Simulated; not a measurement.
# Yb2Al2In2, a composed functional: a self-consistent calculation at fixed positions

Program: an electronic-structure code (development build), plane waves with its own PAW datasets. The cell is a known structure type with other elements put in, at an estimated volume. It was generated, and needn't be a real material.

## Input

Lengths are in Å, energies in eV and positions fractional. Keys for the starting density, mixing and convergence are left out.

```yaml
crystal:
  lattice:
    - [0.0, 4.288964, 0.0]
    - [4.288964, 0.0, 0.0]
    - [2.144482, 2.144482, -7.38171]
  atoms:
    - { symbol: Yb, position: [0.5829, 0.5829, 0.8342] }
    - { symbol: Yb, position: [0.3329, 0.8329, 0.3342] }
    - { symbol: Al, position: [0.1686, 0.1686, 0.6628] }
    - { symbol: Al, position: [0.9186, 0.4186, 0.1628] }
    - { symbol: In, position: [0.0, 0.0, 0.0] }
    - { symbol: In, position: [0.75, 0.25, 0.5] }
kpoints:
  mp_grid: { grid: [5, 5, 3], shift: [0.5, 0.5, 0.0] }
magnetization:
  spin_polarized: false
scf:
  occupations: { method: fermi_dirac, width: 0.1185 }
  lower_state_search: "off"
hamiltonian:
  pseudopotentials: { kind: paw }
  xc: { exchange: { slater: 0.39, b88: 0.61 }, correlation: pbesol }
basis:
  ecutwfc: 420
```

## Result

- Free energy: -39551.2822 eV per cell, -6591.8804 eV per atom (its zero depends on the PAW datasets)
- Energy extrapolated to zero smearing: -39551.0857 eV per cell
- Valence electrons: 80
- k-points at the start of the run: 24
- Spin: not polarised

Electrons near each atom are the smooth valence density's integral over a sphere (radii in Å: Yb 1.40, Al 1.40, In 1.40). The spheres may overlap, only waves up to 11 Å⁻¹ are summed, and the values aren't ionic charges.

| Atom | Electrons |
|---|---|
| Yb 1 | 22.01 |
| Yb 2 | 22.01 |
| Al 3 | 2.37 |
| Al 4 | 2.37 |
| In 5 | 11.89 |
| In 6 | 11.89 |

Long-wave Fourier components of the smooth valence density, as its integral over the cell times exp(-iG·r), in electrons:

| h k l | d, Å | Re | Im |
|---|---|---|---|
| 0 1 0 | 4.119 | 1.96 | 14.8 |
| 0 1 1 | 4.119 | 1.95 | -14.8 |
| 1 0 0 | 4.119 | -14.8 | 1.96 |
| 1 0 1 | 4.119 | -14.8 | -1.95 |
| 0 0 2 | 3.691 | -1.01 | 30.0 |
| 0 1 2 | 3.233 | -9.88 | -24.4 |
| 0 1 -1 | 3.233 | -9.88 | 24.4 |
| 1 0 2 | 3.233 | 24.4 | -9.88 |
| 1 0 -1 | 3.233 | 24.4 | 9.88 |
| 1 1 0 | 2.805 | 29.7 | -27.8 |
| 1 1 2 | 2.805 | 29.7 | 27.8 |
| 1 -1 1 | 2.805 | 29.7 | 27.8 |
| 1 -1 -1 | 2.805 | 29.7 | -27.8 |
| 0 1 3 | 2.432 | 25.7 | 11.0 |

This state isn't known to be the ground state.
